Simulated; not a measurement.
# Rh4Y2, LDA: a self-consistent calculation at fixed positions

Program: an electronic-structure code (development build), plane waves with its own PAW datasets. The cell is strained, with displaced atoms. It was generated, and needn't be a real material.

## Input

Lengths are in Å, energies in eV and positions fractional. Keys for the starting density, mixing and convergence are left out.

```yaml
crystal:
  lattice:
    - [0.110571, 3.758641, 3.833441]
    - [3.758471, 0.020147, 3.923866]
    - [3.669176, 3.759771, 0.109441]
  atoms:
    - { symbol: Rh, position: [0.633656, 0.621371, 0.627835] }
    - { symbol: Rh, position: [0.144769, 0.611836, 0.629242] }
    - { symbol: Rh, position: [0.641036, 0.633821, 0.12442] }
    - { symbol: Rh, position: [0.587325, 0.130251, 0.645983] }
    - { symbol: "Y", position: [0.957045, 0.014035, 0.029388] }
    - { symbol: "Y", position: [0.280337, 0.245458, 0.263896] }
kpoints:
  mp_grid: { grid: [4, 4, 4], shift: [0.5, 0.0, 0.0] }
magnetization:
  spin_polarized: true
  magnetic_field: 176.94
scf:
  occupations: { method: fermi_dirac }
hamiltonian:
  pseudopotentials: { kind: paw }
  xc: lda
basis:
  ecutwfc: 420
```

## Result

- Free energy: -32609.5436 eV per cell, -5434.9239 eV per atom (its zero depends on the PAW datasets)
- Energy extrapolated to zero smearing: -32609.4774 eV per cell
- Valence electrons: 90
- k-points at the start of the run: 32
- Spin: collinear
- Total spin moment of the cell: about 0.1 μB

Electrons near each atom are the smooth valence density's integral over a sphere (radii in Å: Rh 1.40, Y 1.40). The spheres may overlap, only waves up to 11 Å⁻¹ are summed, and the values aren't ionic charges. The spin moments are the program's own, from other spheres that don't overlap.

| Atom | Electrons | Spin moment, μB |
|---|---|---|
| Rh 1 | 16.41 | 0.01 |
| Rh 2 | 16.46 | 0.01 |
| Rh 3 | 16.45 | 0.01 |
| Rh 4 | 16.46 | 0.01 |
| Y 5 | 9.02 | 0.00 |
| Y 6 | 9.04 | 0.00 |

Long-wave Fourier components of the smooth valence density, as its integral over the cell times exp(-iG·r), in electrons:

| h k l | d, Å | Re | Im |
|---|---|---|---|
| 1 1 1 | 4.413 | -10.7 | -10.9 |
| 0 1 0 | 4.381 | -12.3 | 10.2 |
| 0 0 1 | 4.244 | -10.6 | 11.9 |
| 1 0 0 | 4.242 | -14.9 | 11.5 |
| 1 1 0 | 3.820 | -4.45 | 2.17 |
| 1 0 1 | 3.749 | 3.74 | 2.25 |
| 0 1 1 | 3.655 | 3.19 | -1.52 |
| 1 2 1 | 2.714 | 8.82 | -3.44 |
| 2 1 1 | 2.682 | 7.86 | 2.64 |
| 0 1 -1 | 2.669 | 8.90 | 2.03 |
| 1 1 2 | 2.624 | 8.48 | -1.69 |
| 1 -1 0 | 2.610 | 8.77 | -1.13 |
| 1 0 -1 | 2.573 | 7.51 | 6.30 |
| 2 2 1 | 2.329 | 16.1 | -12.2 |

This state isn't known to be the ground state.
